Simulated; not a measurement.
# Ca2B12, RPBE: a self-consistent calculation at fixed positions

Program: an electronic-structure code (development build), plane waves with its own PAW datasets. The cell is a slab in vacuum. It was generated, and needn't be a real material.

## Input

Lengths are in Å, energies in eV and positions fractional. Keys for the starting density, mixing and convergence are left out.

```yaml
crystal:
  lattice:
    - [4.218191, 0.0, 0.0]
    - [-0.001088, 4.21259, 0.0]
    - [0.0, 0.0, 21.335364]
  atoms:
    - { symbol: Ca, position: [0.50674, 0.498044, 0.068899] }
    - { symbol: Ca, position: [0.52369, 0.498124, 0.264725] }
    - { symbol: B, position: [0.99879, 0.004579, 0.028719] }
    - { symbol: B, position: [0.018497, 0.993905, 0.224249] }
    - { symbol: B, position: [0.99472, 0.998257, 0.110099] }
    - { symbol: B, position: [0.0158, 0.00847, 0.305661] }
    - { symbol: B, position: [0.299997, 0.997308, 0.167595] }
    - { symbol: B, position: [0.313517, 0.00924, 0.363551] }
    - { symbol: B, position: [0.727958, 0.007905, 0.166449] }
    - { symbol: B, position: [0.730346, 0.992997, 0.362621] }
    - { symbol: B, position: [0.010199, 0.29874, 0.166855] }
    - { symbol: B, position: [0.01283, 0.287226, 0.36282] }
    - { symbol: B, position: [0.010944, 0.709639, 0.167996] }
    - { symbol: B, position: [0.018, 0.706944, 0.363536] }
kpoints:
  mp_grid: { grid: [4, 4, 1], shift: [0.5, 0.5, 0.0] }
magnetization:
  spin_polarized: false
scf:
  occupations: { method: fermi_dirac, width: 0.0543 }
  lower_state_search: "off"
hamiltonian:
  pseudopotentials: { kind: paw }
  xc: rpbe
basis:
  ecutwfc: 420
```

## Result

- Free energy: -5523.4713 eV per cell, -394.5337 eV per atom (its zero depends on the PAW datasets)
- Energy extrapolated to zero smearing: -5523.4370 eV per cell
- Valence electrons: 56
- k-points at the start of the run: 8
- Spin: not polarised

Electrons near each atom are the smooth valence density's integral over a sphere (radii in Å: Ca 1.40, B 1.15). The spheres may overlap, only waves up to 11 Å⁻¹ are summed, and the values aren't ionic charges.

| Atom | Electrons |
|---|---|
| Ca 1 | 8.28 |
| Ca 2 | 8.31 |
| B 3 | 2.37 |
| B 4 | 3.60 |
| B 5 | 3.61 |
| B 6 | 3.52 |
| B 7 | 3.49 |
| B 8 | 3.15 |
| B 9 | 3.61 |
| B 10 | 3.27 |
| B 11 | 3.51 |
| B 12 | 3.26 |
| B 13 | 3.60 |
| B 14 | 3.15 |

Long-wave Fourier components of the smooth valence density, as its integral over the cell times exp(-iG·r), in electrons:

| h k l | d, Å | Re | Im |
|---|---|---|---|
| 0 0 1 | 21.335 | 10.8 | -41.1 |
| 0 0 2 | 10.668 | -12.2 | -6.75 |
| 0 0 3 | 7.112 | 4.98 | -5.40 |
| 0 0 4 | 5.334 | -5.78 | -8.22 |
| 0 0 5 | 4.267 | -0.89 | 0.70 |
| 1 0 0 | 4.218 | 0.50 | 0.56 |
| 0 1 0 | 4.213 | 0.27 | -0.34 |
| 1 0 1 | 4.138 | -2.25 | -0.41 |
| 1 0 -1 | 4.138 | -3.15 | 1.07 |
| 0 1 1 | 4.133 | -3.02 | -0.62 |
| 0 1 -1 | 4.133 | -2.62 | 0.46 |
| 1 0 2 | 3.923 | -0.66 | 1.80 |
| 1 0 -2 | 3.923 | -1.13 | -2.39 |
| 0 1 2 | 3.918 | -0.70 | 2.25 |

This state isn't known to be the ground state.
